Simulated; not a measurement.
# RuAl, r2SCAN: a self-consistent calculation at fixed positions

Program: an electronic-structure code (development build), plane waves with its own PAW datasets. The cell is a known structure type with other elements put in, then strained and with its atoms displaced. It was generated, and needn't be a real material.

## Input

Lengths are in Å, energies in eV and positions fractional. Keys for the starting density, mixing and convergence are left out.

```yaml
crystal:
  lattice:
    - [2.946331, -0.006662, 0.020803]
    - [-0.006662, 2.954862, -0.003696]
    - [0.020803, -0.003696, 2.952935]
  atoms:
    - { symbol: Ru, position: [0.493867, 0.523176, 0.483462] }
    - { symbol: Al, position: [0.023741, 0.985378, 0.005625] }
kpoints:
  mp_grid: { grid: [6, 6, 6], shift: [0.0, 0.0, 0.0] }
magnetization:
  spin_polarized: false
scf:
  occupations: { method: fermi_dirac, width: 0.0101 }
  lower_state_search: "off"
hamiltonian:
  pseudopotentials: { kind: paw }
  xc: r2scan
basis:
  ecutwfc: 500
```

## Result

- Free energy: -6432.3946 eV per cell, -3216.1973 eV per atom (its zero depends on the PAW datasets)
- Energy extrapolated to zero smearing: -6432.3936 eV per cell
- Valence electrons: 19
- k-points at the start of the run: 112
- Spin: not polarised

Electrons near each atom are the smooth valence density's integral over a sphere (radii in Å: Ru 1.40, Al 1.40). The spheres may overlap, only waves up to 11 Å⁻¹ are summed, and the values aren't ionic charges.

| Atom | Electrons |
|---|---|
| Ru 1 | 15.54 |
| Al 2 | 2.82 |

Long-wave Fourier components of the smooth valence density, as its integral over the cell times exp(-iG·r), in electrons:

| h k l | d, Å | Re | Im |
|---|---|---|---|
| 0 1 0 | 2.955 | -8.97 | 1.47 |
| 0 0 1 | 2.953 | -9.01 | -1.03 |
| 1 0 0 | 2.946 | -9.05 | -0.47 |
| 1 0 1 | 2.100 | 6.05 | 0.89 |
| 0 1 -1 | 2.091 | 5.87 | -1.53 |
| 1 -1 0 | 2.091 | 5.96 | 1.14 |
| 0 1 1 | 2.086 | 6.03 | -0.26 |
| 1 1 0 | 2.082 | 5.98 | -0.65 |
| 1 0 -1 | 2.071 | 5.94 | -0.39 |
| 1 -1 1 | 1.716 | -4.30 | -1.17 |
| 1 1 1 | 1.708 | -4.44 | 0.03 |
| 1 -1 -1 | 1.697 | -4.36 | -0.30 |
| 1 1 -1 | 1.695 | -4.28 | 0.88 |
| 0 2 0 | 1.477 | 2.69 | -0.86 |

This state isn't known to be the ground state.
